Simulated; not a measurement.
# Fe2Sn2Ru4, a composed functional: a self-consistent calculation at fixed positions

Program: an electronic-structure code (development build), plane waves with its own PAW datasets. The cell is disordered. It was generated, and needn't be a real material.

## Input

Lengths are in Å, energies in eV and positions fractional. Keys for the starting density, mixing and convergence are left out.

```yaml
crystal:
  lattice:
    - [5.353772, -0.933852, -0.104314]
    - [-0.086766, 4.81532, 0.142851]
    - [0.11165, 0.042403, 4.738366]
  atoms:
    - { symbol: Fe, position: [0.649066, 0.048334, 0.549912] }
    - { symbol: Fe, position: [0.010615, 0.290456, 0.146783] }
    - { symbol: Sn, position: [0.48049, 0.261976, 0.135805] }
    - { symbol: Sn, position: [0.456179, 0.568581, 0.709109] }
    - { symbol: Ru, position: [0.121768, 0.126442, 0.67819] }
    - { symbol: Ru, position: [0.283078, 0.751094, 0.24696] }
    - { symbol: Ru, position: [0.773042, 0.798415, 0.105366] }
    - { symbol: Ru, position: [0.904776, 0.551665, 0.571991] }
kpoints:
  mp_grid: { grid: [4, 4, 4], shift: [0.5, 0.5, 0.5] }
magnetization:
  spin_polarized: false
scf:
  occupations: { method: fermi_dirac }
  lower_state_search: "off"
hamiltonian:
  pseudopotentials: { kind: paw }
  xc: { exchange: { rpbe: 0.61, slater: 0.39 }, correlation: lyp }
basis:
  ecutwfc: 420
```

## Result

- Free energy: -44044.8227 eV per cell, -5505.6028 eV per atom (its zero depends on the PAW datasets)
- Energy extrapolated to zero smearing: -44044.6128 eV per cell
- Valence electrons: 124
- k-points at the start of the run: 32
- Spin: not polarised

Electrons near each atom are the smooth valence density's integral over a sphere (radii in Å: Fe 1.40, Sn 1.40, Ru 1.40). The spheres may overlap, only waves up to 11 Å⁻¹ are summed, and the values aren't ionic charges.

| Atom | Electrons |
|---|---|
| Fe 1 | 15.96 |
| Fe 2 | 15.92 |
| Sn 3 | 12.73 |
| Sn 4 | 12.88 |
| Ru 5 | 15.17 |
| Ru 6 | 15.36 |
| Ru 7 | 15.18 |
| Ru 8 | 15.28 |

Long-wave Fourier components of the smooth valence density, as the integral over the cell of the density times exp(-iG·r), in electrons:

| h k l | d, Å | Re | Im |
|---|---|---|---|
| 1 0 0 | 5.336 | 3.39 | 4.41 |
| 0 0 1 | 4.736 | -7.26 | -8.02 |
| 0 1 0 | 4.727 | -0.24 | -3.71 |
| 1 -1 0 | 3.929 | 1.30 | 12.5 |
| 1 0 1 | 3.560 | -1.77 | -5.48 |
| 1 0 -1 | 3.525 | 2.49 | -2.60 |
| 0 1 1 | 3.413 | 0.74 | -3.14 |
| 0 1 -1 | 3.282 | -6.51 | -0.96 |
| 1 1 0 | 3.245 | -8.53 | -3.58 |
| 1 -1 -1 | 3.062 | 13.9 | -11.9 |
| 1 -1 1 | 2.987 | 17.0 | 15.1 |
| 1 1 1 | 2.719 | 5.43 | -0.10 |
| 2 0 0 | 2.668 | 8.05 | -0.67 |
| 1 1 -1 | 2.637 | -3.89 | -3.62 |

This state isn't known to be the ground state. Spin polarisation was switched off, and a magnetic state may lie much lower.
